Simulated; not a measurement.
# C6Sc2Al6, r2SCAN: a self-consistent calculation at fixed positions

Program: an electronic-structure code (development build), plane waves with its own PAW datasets. The cell is a slab in vacuum. It was generated, and needn't be a real material.

## Input

Lengths are in Å, energies in eV and positions fractional. Keys for the starting density, mixing and convergence are left out.

```yaml
crystal:
  lattice:
    - [16.991472, 0.0, 0.0]
    - [0.006882, -5.924847, 0.0]
    - [0.0, 0.0, 17.41131879]
  atoms:
    - { symbol: C, position: [0.258614, 0.406185, 0.51181182] }
    - { symbol: C, position: [0.749075, 0.116864, 0.49218505] }
    - { symbol: C, position: [0.593788, 0.45326, 0.5033372] }
    - { symbol: C, position: [0.08634, 0.1163, 0.50156851] }
    - { symbol: C, position: [0.909517, 0.412586, 0.5092745] }
    - { symbol: C, position: [0.407837, 0.079538, 0.50730366] }
    - { symbol: Sc, position: [0.98433, 0.745947, 0.50017878] }
    - { symbol: Sc, position: [0.490346, 0.73617, 0.49675064] }
    - { symbol: Al, position: [0.132889, 0.407998, 0.50257702] }
    - { symbol: Al, position: [0.625684, 0.075168, 0.49664929] }
    - { symbol: Al, position: [0.367745, 0.447246, 0.50367055] }
    - { symbol: Al, position: [0.86596, 0.107547, 0.48818818] }
    - { symbol: Al, position: [0.755586, 0.412993, 0.50310014] }
    - { symbol: Al, position: [0.248609, 0.118492, 0.5079974] }
kpoints:
  mp_grid: { grid: [1, 3, 1], shift: [0.0, 0.0, 0.0] }
magnetization:
  spin_polarized: false
scf:
  occupations: { method: cold, width: 0.1417 }
  lower_state_search: "off"
hamiltonian:
  pseudopotentials: { kind: paw }
  xc: r2scan
efield:
  axis: 3
  dipole_correction: true
  amplitude: -0.199
basis:
  ecutwfc: 500
```

## Result

- Free energy: -9003.5564 eV per cell, -643.1112 eV per atom (its zero depends on the PAW datasets)
- Energy extrapolated to zero smearing: -9003.5493 eV per cell
- Valence electrons: 64
- k-points at the start of the run: 2
- Spin: not polarised

Electrons near each atom are the smooth valence density's integral over a sphere (radii in Å: C 1.06, Sc 1.40, Al 1.40). The spheres may overlap, only waves up to 11 Å⁻¹ are summed, and the values aren't ionic charges.

| Atom | Electrons |
|---|---|
| C 1 | 3.84 |
| C 2 | 3.75 |
| C 3 | 3.19 |
| C 4 | 3.30 |
| C 5 | 3.37 |
| C 6 | 3.19 |
| Sc 7 | 9.20 |
| Sc 8 | 9.33 |
| Al 9 | 2.25 |
| Al 10 | 1.83 |
| Al 11 | 2.26 |
| Al 12 | 2.32 |
| Al 13 | 2.25 |
| Al 14 | 2.38 |

Long-wave Fourier components of the smooth valence density, as its integral over the cell times exp(-iG·r), in electrons:

| h k l | d, Å | Re | Im |
|---|---|---|---|
| 0 0 1 | 17.411 | -62.2 | 0.61 |
| 1 0 0 | 16.991 | -0.12 | 0.47 |
| 1 0 1 | 12.161 | 0.91 | -0.35 |
| 1 0 -1 | 12.161 | -0.65 | -0.57 |
| 0 0 2 | 8.706 | 57.4 | -1.10 |
| 2 0 0 | 8.496 | 12.6 | 3.68 |
| 1 0 2 | 7.748 | -1.57 | 0.23 |
| 1 0 -2 | 7.748 | 1.28 | 0.67 |
| 2 0 1 | 7.635 | -12.7 | -3.79 |
| 2 0 -1 | 7.635 | -12.4 | -3.44 |
| 2 0 2 | 6.080 | 12.8 | 3.74 |
| 2 0 -2 | 6.080 | 12.1 | 3.10 |
| 0 1 0 | 5.925 | -2.50 | 0.13 |
| 0 0 3 | 5.804 | -50.6 | 1.41 |

This state isn't known to be the ground state.
